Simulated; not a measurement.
# NOH3, a composed functional: a self-consistent calculation at fixed positions

Program: an electronic-structure code (development build), plane waves with its own PAW datasets. The system is an isolated atom, molecule or cluster in a periodic box.

## Input

Lengths are in Å, energies in eV and positions fractional. Keys for the starting density, mixing and convergence are left out.

```yaml
crystal:
  lattice:
    - [10.317953, 0.0, 0.0]
    - [0.0, 10.06119, 0.0]
    - [0.0, 0.0, 9.692607]
  atoms:
    - { symbol: "N", position: [0.502758884, 0.446556865, 0.476894875] }
    - { symbol: O, position: [0.518094849, 0.57016961, 0.49708964] }
    - { symbol: H, position: [0.400988099, 0.450111188, 0.426859001] }
    - { symbol: H, position: [0.495279934, 0.411221402, 0.573140999] }
    - { symbol: H, position: [0.599011901, 0.588778598, 0.453742178] }
kpoints:
  mp_grid: { grid: [1, 1, 1], shift: [0.0, 0.0, 0.0] }
magnetization:
  spin_polarized: false
scf:
  occupations: { method: cold, width: 0.0135 }
  lower_state_search: "off"
hamiltonian:
  pseudopotentials: { kind: paw }
  xc: { exchange: { slater: 0.86, b88: 0.14 }, correlation: pbesol }
basis:
  ecutwfc: 420
```

## Result

- Free energy: -965.5926 eV per cell, -193.1185 eV per atom (its zero depends on the PAW datasets)
- Energy extrapolated to zero smearing: -965.5926 eV per cell
- Valence electrons: 14
- k-points at the start of the run: 1
- Spin: not polarised

Electrons near each atom are the smooth valence density's integral over a sphere (radii in Å: N 1.02, O 0.95, H 0.66). The spheres may overlap, only waves up to 11 Å⁻¹ are summed, and the values aren't ionic charges.

| Atom | Electrons |
|---|---|
| N 1 | 5.78 |
| O 2 | 6.21 |
| H 3 | 0.75 |
| H 4 | 1.00 |
| H 5 | 1.09 |

Long-wave Fourier components of the smooth valence density, as its integral over the cell times exp(-iG·r), in electrons:

| h k l | d, Å | Re | Im |
|---|---|---|---|
| 1 0 0 | 10.318 | -13.2 | 0.72 |
| 0 1 0 | 10.061 | -12.3 | 0.60 |
| 0 0 1 | 9.693 | -13.2 | -1.08 |
| 1 1 0 | 7.203 | 11.0 | -1.17 |
| 1 -1 0 | 7.203 | 12.2 | -0.01 |
| 1 0 1 | 7.064 | 12.4 | 0.23 |
| 1 0 -1 | 7.064 | 12.5 | -1.67 |
| 0 1 1 | 6.980 | 11.5 | 0.30 |
| 0 1 -1 | 6.980 | 11.7 | -1.64 |
| 1 1 1 | 5.782 | -10.3 | 0.45 |
| 1 1 -1 | 5.782 | -10.5 | 2.01 |
| 1 -1 1 | 5.782 | -11.5 | -0.99 |
| 1 -1 -1 | 5.782 | -11.4 | 0.90 |
| 2 0 0 | 5.159 | 11.1 | -1.33 |

This state isn't known to be the ground state.
